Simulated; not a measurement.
# Ni4Y2, r2SCAN: a self-consistent calculation at fixed positions

Program: an electronic-structure code (development build), plane waves with its own PAW datasets. The cell is a known structure type with other elements put in, at an estimated volume. It was generated, and needn't be a real material.

## Input

Lengths are in Å, energies in eV and positions fractional. Keys for the starting density, mixing and convergence are left out.

```yaml
crystal:
  lattice:
    - [0.0, 3.640518, 3.640518]
    - [3.640518, 0.0, 3.640518]
    - [3.640518, 3.640518, 0.0]
  atoms:
    - { symbol: Ni, position: [0.625, 0.625, 0.625] }
    - { symbol: Ni, position: [0.125, 0.625, 0.625] }
    - { symbol: Ni, position: [0.625, 0.625, 0.125] }
    - { symbol: Ni, position: [0.625, 0.125, 0.625] }
    - { symbol: "Y", position: [0.0, 0.0, 0.0] }
    - { symbol: "Y", position: [0.25, 0.25, 0.25] }
kpoints:
  mp_grid: { grid: [4, 4, 4], shift: [0.0, 0.0, 0.0] }
magnetization:
  spin_polarized: false
scf:
  occupations: { method: fermi_dirac }
  lower_state_search: "off"
hamiltonian:
  pseudopotentials: { kind: paw }
  xc: r2scan
basis:
  ecutwfc: 500
```

## Result

- Free energy: -31102.7714 eV per cell, -5183.7952 eV per atom (its zero depends on the PAW datasets)
- Energy extrapolated to zero smearing: -31102.7054 eV per cell
- Valence electrons: 94
- k-points at the start of the run: 8
- Spin: not polarised

Electrons near each atom are the smooth valence density's integral over a sphere (radii in Å: Ni 1.38, Y 1.40). The spheres may overlap, only waves up to 11 Å⁻¹ are summed, and the values aren't ionic charges.

| Atom | Electrons |
|---|---|
| Ni 1 | 17.70 |
| Ni 2 | 17.70 |
| Ni 3 | 17.70 |
| Ni 4 | 17.70 |
| Y 5 | 9.01 |
| Y 6 | 9.01 |

Long-wave Fourier components of the smooth valence density, as its integral over the cell times exp(-iG·r), in electrons:

| h k l | d, Å | Re | Im |
|---|---|---|---|
| 0 0 1 | 4.204 | -14.8 | 14.8 |
| 0 1 0 | 4.204 | -14.8 | 14.8 |
| 1 0 0 | 4.204 | -14.8 | 14.8 |
| 1 1 1 | 4.204 | -14.8 | -14.8 |
| 0 1 -1 | 2.574 | 8.55 | 0.00 |
| 1 0 -1 | 2.574 | 8.55 | 0.00 |
| 1 1 2 | 2.574 | 8.55 | 0.00 |
| 1 2 1 | 2.574 | 8.55 | 0.00 |
| 1 -1 0 | 2.574 | 8.55 | 0.00 |
| 2 1 1 | 2.574 | 8.55 | 0.00 |
| 0 1 2 | 2.195 | 19.3 | 19.3 |
| 0 2 1 | 2.195 | 19.3 | 19.3 |
| 1 0 2 | 2.195 | 19.3 | 19.3 |
| 1 1 -1 | 2.195 | 19.3 | -19.3 |

This state isn't known to be the ground state.
